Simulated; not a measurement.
# Li2Cl8Gd2, a composed functional: a self-consistent calculation at fixed positions

Program: an electronic-structure code (development build), plane waves with its own PAW datasets. The cell matches entry 1535276 of the Crystallography Open Database, at 0.976 times its volume per atom.

## Input

Lengths are in Å, energies in eV and positions fractional. Keys for the starting density, mixing and convergence are left out.

```yaml
crystal:
  lattice:
    - [-3.20504183, 3.20504183, 6.52761344]
    - [3.20504183, -3.20504183, 6.52761344]
    - [3.20504183, 3.20504183, -6.52761344]
  atoms:
    - { symbol: Li, position: [0.375, 0.125, 0.25] }
    - { symbol: Li, position: [0.625, 0.875, 0.75] }
    - { symbol: Cl, position: [0.8758, 0.6733, 0.6385] }
    - { symbol: Cl, position: [0.1733, 0.0348, 0.7975] }
    - { symbol: Cl, position: [0.5348, 0.2373, 0.8615] }
    - { symbol: Cl, position: [0.7373, 0.3758, 0.7025] }
    - { symbol: Cl, position: [0.1242, 0.3267, 0.3615] }
    - { symbol: Cl, position: [0.8267, 0.9652, 0.2025] }
    - { symbol: Cl, position: [0.4652, 0.7627, 0.1385] }
    - { symbol: Cl, position: [0.2627, 0.6242, 0.2975] }
    - { symbol: Gd, position: [0.875, 0.625, 0.25] }
    - { symbol: Gd, position: [0.125, 0.375, 0.75] }
kpoints:
  mp_grid: { grid: [3, 3, 4], shift: [0.0, 0.0, 0.0] }
magnetization:
  spin_polarized: false
scf:
  occupations: { method: gaussian, width: 0.0114 }
  lower_state_search: standard
hamiltonian:
  pseudopotentials: { kind: paw }
  xc: { exchange: r2scan, correlation: pbe }
basis:
  ecutwfc: 500
```

## Result

- Free energy: -27781.3055 eV per cell, -2315.1088 eV per atom (its zero depends on the PAW datasets)
- Energy extrapolated to zero smearing: -27781.3045 eV per cell
- Valence electrons: 98
- k-points at the start of the run: 19
- Spin: not polarised

Electrons near each atom are the smooth valence density's integral over a sphere (radii in Å: Li 1.40, Cl 1.28, Gd 1.40). The spheres may overlap, only waves up to 11 Å⁻¹ are summed, and the values aren't ionic charges.

| Atom | Electrons |
|---|---|
| Li 1 | 2.85 |
| Li 2 | 2.85 |
| Cl 3 | 6.30 |
| Cl 4 | 6.30 |
| Cl 5 | 6.31 |
| Cl 6 | 6.30 |
| Cl 7 | 6.30 |
| Cl 8 | 6.30 |
| Cl 9 | 6.31 |
| Cl 10 | 6.30 |
| Gd 11 | 15.59 |
| Gd 12 | 15.59 |

Long-wave Fourier components of the smooth valence density, as the integral over the cell of the density times exp(-iG·r), in electrons:

| h k l | d, Å | Re | Im |
|---|---|---|---|
| 0 1 0 | 5.754 | -18.9 | 0.00 |
| 0 1 -1 | 5.754 | -18.9 | 0.00 |
| 1 0 0 | 5.754 | 18.9 | 0.00 |
| 1 0 -1 | 5.754 | -18.9 | 0.00 |
| 1 1 -2 | 3.723 | 26.4 | 0.00 |
| 2 0 -1 | 3.723 | -26.4 | 0.00 |
| 0 2 -1 | 3.723 | 26.3 | 0.00 |
| 1 1 0 | 3.723 | -26.3 | 0.00 |
| 1 2 -2 | 3.600 | -5.29 | 0.00 |
| 1 2 -1 | 3.600 | 5.33 | 0.00 |
| 2 1 -2 | 3.600 | 5.31 | 0.00 |
| 2 1 -1 | 3.600 | 5.29 | 0.00 |
| 2 2 -2 | 3.264 | -12.3 | 0.00 |
| 1 -1 1 | 3.205 | -3.06 | 0.00 |

This state isn't known to be the ground state. Spin polarisation was switched off, and a magnetic state may lie much lower.
